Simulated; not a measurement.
# Sr2Ga2H2Si2, r2SCAN: a self-consistent calculation at fixed positions

Program: an electronic-structure code (development build), plane waves with its own PAW datasets. The cell is strained, with displaced atoms. It was generated, and needn't be a real material.

## Input

Lengths are in Å, energies in eV and positions fractional. Keys for the starting density, mixing and convergence are left out.

```yaml
crystal:
  lattice:
    - [2.210372, 3.742484, -5.131606]
    - [-2.128664, 3.679357, -0.011566]
    - [2.12578, 3.661739, 5.037653]
  atoms:
    - { symbol: Sr, position: [0.004542, 0.988788, 0.004994] }
    - { symbol: Sr, position: [0.508783, 0.000622, 0.497969] }
    - { symbol: Ga, position: [0.058655, 0.681499, 0.598376] }
    - { symbol: Ga, position: [0.558253, 0.65816, 0.109374] }
    - { symbol: H, position: [0.381125, 0.662903, 0.283094] }
    - { symbol: H, position: [0.877931, 0.670127, 0.783067] }
    - { symbol: Si, position: [0.44915, 0.345393, 0.898236] }
    - { symbol: Si, position: [0.945128, 0.344756, 0.38123] }
kpoints:
  mp_grid: { grid: [3, 5, 3], shift: [0.5, 0.0, 0.5] }
magnetization:
  spin_polarized: false
scf:
  occupations: { method: fermi_dirac, width: 0.0437 }
  lower_state_search: "off"
hamiltonian:
  pseudopotentials: { kind: paw }
  xc: r2scan
basis:
  ecutwfc: 500
```

## Result

- Free energy: -16004.5556 eV per cell, -2000.5695 eV per atom (its zero depends on the PAW datasets)
- Energy extrapolated to zero smearing: -16004.5556 eV per cell
- Valence electrons: 56
- k-points at the start of the run: 23
- Spin: not polarised

Electrons near each atom are the smooth valence density's integral over a sphere (radii in Å: Sr 1.40, Ga 1.40, H 0.66, Si 1.40). The spheres may overlap, only waves up to 11 Å⁻¹ are summed, and the values aren't ionic charges.

| Atom | Electrons |
|---|---|
| Sr 1 | 8.01 |
| Sr 2 | 8.01 |
| Ga 3 | 12.10 |
| Ga 4 | 12.20 |
| H 5 | 0.68 |
| H 6 | 0.67 |
| Si 7 | 3.27 |
| Si 8 | 3.28 |

Long-wave Fourier components of the smooth valence density, as the integral over the cell of the density times exp(-iG·r), in electrons:

| h k l | d, Å | Re | Im |
|---|---|---|---|
| 1 0 0 | 6.079 | -0.04 | 0.28 |
| 0 0 1 | 5.952 | -0.27 | -1.22 |
| 1 0 -1 | 5.084 | -10.5 | -5.90 |
| 1 1 0 | 3.929 | 1.59 | 0.82 |
| 0 1 1 | 3.914 | -1.04 | 0.31 |
| 1 0 1 | 3.730 | -1.93 | 14.9 |
| 0 1 0 | 3.696 | -1.25 | 16.4 |
| 1 1 1 | 3.690 | -0.92 | -15.8 |
| 2 0 -1 | 3.112 | 0.08 | 1.26 |
| 1 0 -2 | 3.060 | 0.90 | -0.33 |
| 2 0 0 | 3.040 | 24.8 | -10.2 |
| 2 1 0 | 3.009 | 12.1 | 14.3 |
| 1 -1 -1 | 2.998 | 12.2 | 14.4 |
| 1 1 -1 | 2.981 | 23.8 | -10.1 |

This state isn't known to be the ground state.
